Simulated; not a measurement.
# V2Sb2Sc2Cu4Ga2, a composed functional: a self-consistent calculation at fixed positions

Program: an electronic-structure code (development build), plane waves with its own PAW datasets. The cell is a stack of two films. It was generated, and needn't be a real material.

## Input

Lengths are in Å, energies in eV and positions fractional. Keys for the starting density, mixing and convergence are left out.

```yaml
crystal:
  lattice:
    - [3.935479, -0.02967, -0.034432]
    - [1.942044, 3.34608, -0.018676]
    - [-0.125208, -0.006132, 13.962249]
  atoms:
    - { symbol: V, position: [0.361547, 0.205856, 0.332233] }
    - { symbol: V, position: [0.406244, 0.200198, 0.140558] }
    - { symbol: Sb, position: [0.751801, 0.525426, 0.03951] }
    - { symbol: Sb, position: [0.05116, 0.855341, 0.238531] }
    - { symbol: Sc, position: [0.961338, 0.378154, 0.575972] }
    - { symbol: Sc, position: [0.27341, 0.741158, 0.877156] }
    - { symbol: Cu, position: [0.644195, 0.034615, 0.514352] }
    - { symbol: Cu, position: [0.950945, 0.399469, 0.80137] }
    - { symbol: Cu, position: [0.268822, 0.739643, 0.649711] }
    - { symbol: Cu, position: [0.632431, 0.061259, 0.953077] }
    - { symbol: Ga, position: [0.300351, 0.691693, 0.431496] }
    - { symbol: Ga, position: [0.660339, 0.042436, 0.724372] }
kpoints:
  mp_grid: { grid: [5, 5, 2], shift: [0.0, 0.0, 0.0] }
magnetization:
  spin_polarized: false
scf:
  occupations: { method: fermi_dirac }
  lower_state_search: "off"
hamiltonian:
  pseudopotentials: { kind: paw }
  xc: { exchange: { b88: 0.35, rpw86: 0.65 }, correlation: lyp }
basis:
  ecutwfc: 420
```

## Result

- Free energy: -57398.3448 eV per cell, -4783.1954 eV per atom (its zero depends on the PAW datasets)
- Energy extrapolated to zero smearing: -57398.1702 eV per cell
- Valence electrons: 180
- k-points at the start of the run: 26
- Spin: not polarised

Electrons near each atom are the smooth valence density's integral over a sphere (radii in Å: V 1.40, Sb 1.40, Sc 1.40, Cu 1.40, Ga 1.40). The spheres may overlap, only waves up to 11 Å⁻¹ are summed, and the values aren't ionic charges.

| Atom | Electrons |
|---|---|
| V 1 | 12.51 |
| V 2 | 12.48 |
| Sb 3 | 13.64 |
| Sb 4 | 13.56 |
| Sc 5 | 10.04 |
| Sc 6 | 10.03 |
| Cu 7 | 18.98 |
| Cu 8 | 18.88 |
| Cu 9 | 18.94 |
| Cu 10 | 19.22 |
| Ga 11 | 12.49 |
| Ga 12 | 12.39 |

Long-wave Fourier components of the smooth valence density, as its integral over the cell times exp(-iG·r), in electrons:

| h k l | d, Å | Re | Im |
|---|---|---|---|
| 0 0 1 | 13.961 | -4.34 | 20.7 |
| 0 0 2 | 6.980 | 5.21 | -2.16 |
| 0 0 3 | 4.654 | -1.01 | 6.43 |
| 0 0 4 | 3.490 | 11.0 | 2.06 |
| 1 0 0 | 3.418 | -13.5 | 1.17 |
| 1 1 0 | 3.373 | -4.58 | 23.4 |
| 0 1 0 | 3.361 | 17.8 | -2.35 |
| 1 0 -1 | 3.332 | 15.9 | 10.6 |
| 1 0 1 | 3.309 | -14.0 | 28.0 |
| 1 1 -1 | 3.291 | -23.5 | -10.7 |
| 0 1 -1 | 3.268 | -2.72 | -4.96 |
| 1 1 1 | 3.267 | -0.20 | -4.75 |
| 0 1 1 | 3.267 | -11.4 | -18.4 |
| 1 0 -2 | 3.088 | -26.9 | 23.8 |

This state isn't known to be the ground state.
